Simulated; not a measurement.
# LuAl8Fe4, r2SCAN: a self-consistent calculation at fixed positions

Program: an electronic-structure code (development build), plane waves with its own PAW datasets. The cell is a crystal's, with a point defect. It was generated, and needn't be a real material.

## Input

Lengths are in Å, energies in eV and positions fractional. Keys for the starting density, mixing and convergence are left out.

```yaml
crystal:
  lattice:
    - [-0.000181, 0.000382, 4.98038]
    - [4.307983, -4.311599, 2.489702]
    - [4.308959, 4.312394, -2.490016]
  atoms:
    - { symbol: Lu, position: [0.040419, 0.999997, 0.024196] }
    - { symbol: Al, position: [0.550576, 0.771467, 0.804951] }
    - { symbol: Al, position: [0.270609, 0.24832, 0.775715] }
    - { symbol: Al, position: [0.507184, 0.238209, 0.227582] }
    - { symbol: Al, position: [0.739265, 0.792622, 0.214256] }
    - { symbol: Fe, position: [0.962862, 0.318804, 0.293787] }
    - { symbol: Al, position: [0.321972, 0.657807, 0.373498] }
    - { symbol: Al, position: [0.94663, 0.631771, 0.628109] }
    - { symbol: Al, position: [0.665943, 0.335806, 0.658445] }
    - { symbol: Fe, position: [0.486582, 0.021319, 0.480772] }
    - { symbol: Al, position: [0.481831, 0.485715, 0.002376] }
    - { symbol: Fe, position: [0.018184, 0.000503, 0.515362] }
    - { symbol: Fe, position: [0.033025, 0.50774, 0.044983] }
kpoints:
  mp_grid: { grid: [4, 3, 3], shift: [0.0, 0.0, 0.0] }
magnetization:
  spin_polarized: false
scf:
  occupations: { method: tetrahedron }
  lower_state_search: "off"
hamiltonian:
  pseudopotentials: { kind: paw }
  xc: r2scan
basis:
  ecutwfc: 500
```

## Result

- Free energy: -37009.4816 eV per cell, -2846.8832 eV per atom (its zero depends on the PAW datasets)
- Valence electrons: 113
- k-points at the start of the run: 19
- Spin: not polarised

Electrons near each atom are the smooth valence density's integral over a sphere (radii in Å: Lu 1.40, Al 1.40, Fe 1.40). The spheres may overlap, only waves up to 11 Å⁻¹ are summed, and the values aren't ionic charges.

| Atom | Electrons |
|---|---|
| Lu 1 | 22.98 |
| Al 2 | 2.44 |
| Al 3 | 2.56 |
| Al 4 | 2.76 |
| Al 5 | 2.58 |
| Fe 6 | 15.96 |
| Al 7 | 2.43 |
| Al 8 | 2.22 |
| Al 9 | 2.36 |
| Fe 10 | 15.98 |
| Al 11 | 2.83 |
| Fe 12 | 15.99 |
| Fe 13 | 16.32 |

Long-wave Fourier components of the smooth valence density, as its integral over the cell times exp(-iG·r), in electrons:

| h k l | d, Å | Re | Im |
|---|---|---|---|
| 0 0 1 | 6.096 | 2.99 | -20.4 |
| 0 1 0 | 6.095 | 26.2 | -13.4 |
| 1 0 0 | 4.313 | 41.7 | -6.73 |
| 1 1 -1 | 4.313 | 17.4 | -2.48 |
| 0 1 -1 | 4.312 | -7.05 | 0.29 |
| 1 0 -1 | 4.312 | 24.9 | 9.61 |
| 1 1 0 | 4.312 | 3.46 | -14.1 |
| 0 1 1 | 4.309 | -28.6 | 9.98 |
| 1 0 1 | 3.049 | 25.0 | -18.9 |
| 1 -1 0 | 3.049 | -0.70 | 2.33 |
| 1 1 -2 | 3.049 | 3.63 | 11.8 |
| 1 2 -1 | 3.049 | 24.0 | -16.6 |
| 1 1 1 | 3.048 | -3.29 | 7.02 |
| 1 0 -2 | 3.048 | 19.2 | -0.22 |

This state isn't known to be the ground state.
